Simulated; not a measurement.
# Mg7Se7, r2SCAN: a self-consistent calculation at fixed positions

Program: an electronic-structure code (development build), plane waves with its own PAW datasets. The cell is a slab in vacuum. It was generated, and needn't be a real material.

## Input

Lengths are in Å, energies in eV and positions fractional. Keys for the starting density, mixing and convergence are left out.

```yaml
crystal:
  lattice:
    - [3.972103, 0.0, 0.0]
    - [1.997005, 3.487272, 0.0]
    - [0.0, 0.0, 31.808087]
  atoms:
    - { symbol: Mg, position: [0.160446, 0.186148, 0.024325] }
    - { symbol: Mg, position: [0.491878, 0.450773, 0.130155] }
    - { symbol: Mg, position: [0.766144, 0.592587, 0.222282] }
    - { symbol: Mg, position: [0.184447, 0.969859, 0.335434] }
    - { symbol: Mg, position: [0.509572, 0.26428, 0.423967] }
    - { symbol: Mg, position: [0.941517, 0.603307, 0.543212] }
    - { symbol: Mg, position: [0.110866, 0.945509, 0.622198] }
    - { symbol: Se, position: [0.770344, 0.703213, 0.071312] }
    - { symbol: Se, position: [0.13532, 0.94586, 0.170924] }
    - { symbol: Se, position: [0.522606, 0.231794, 0.283345] }
    - { symbol: Se, position: [0.853021, 0.625054, 0.379981] }
    - { symbol: Se, position: [0.236109, 0.829603, 0.466988] }
    - { symbol: Se, position: [0.494216, 0.266113, 0.587252] }
    - { symbol: Se, position: [0.88513, 0.508717, 0.684162] }
kpoints:
  mp_grid: { grid: [5, 5, 1], shift: [0.0, 0.0, 0.0] }
magnetization:
  spin_polarized: false
scf:
  occupations: { method: gaussian, width: 0.1528 }
  lower_state_search: "off"
hamiltonian:
  pseudopotentials: { kind: paw }
  xc: r2scan
basis:
  ecutwfc: 500
```

## Result

- Free energy: -51844.1607 eV per cell, -3703.1543 eV per atom (its zero depends on the PAW datasets)
- Energy extrapolated to zero smearing: -51844.1341 eV per cell
- Valence electrons: 182
- k-points at the start of the run: 13
- Spin: not polarised

Electrons near each atom are the smooth valence density's integral over a sphere (radii in Å: Mg 1.40, Se 1.40). The spheres may overlap, only waves up to 11 Å⁻¹ are summed, and the values aren't ionic charges.

| Atom | Electrons |
|---|---|
| Mg 1 | 8.79 |
| Mg 2 | 9.10 |
| Mg 3 | 8.64 |
| Mg 4 | 8.83 |
| Mg 5 | 9.00 |
| Mg 6 | 8.77 |
| Mg 7 | 8.95 |
| Se 8 | 15.17 |
| Se 9 | 15.28 |
| Se 10 | 15.07 |
| Se 11 | 15.24 |
| Se 12 | 15.09 |
| Se 13 | 15.30 |
| Se 14 | 14.70 |

Long-wave Fourier components of the smooth valence density, as its integral over the cell times exp(-iG·r), in electrons:

| h k l | d, Å | Re | Im |
|---|---|---|---|
| 0 0 1 | 31.808 | -40.9 | -49.9 |
| 0 0 2 | 15.904 | 7.89 | -36.8 |
| 0 0 3 | 10.603 | 14.7 | -9.84 |
| 0 0 4 | 7.952 | -21.5 | -2.32 |
| 0 0 5 | 6.362 | 7.40 | -12.5 |
| 0 0 6 | 5.301 | -2.61 | -5.90 |
| 0 0 7 | 4.544 | 13.0 | -12.8 |
| 0 0 8 | 3.976 | -21.1 | -2.05 |
| 0 0 9 | 3.534 | -11.4 | -21.9 |
| 0 1 0 | 3.487 | -9.30 | 7.35 |
| 0 1 1 | 3.466 | 9.42 | -8.02 |
| 0 1 -1 | 3.466 | -3.96 | 8.80 |
| 1 1 0 | 3.456 | -7.17 | -6.21 |
| 1 0 0 | 3.447 | 8.23 | 1.83 |

This state isn't known to be the ground state.
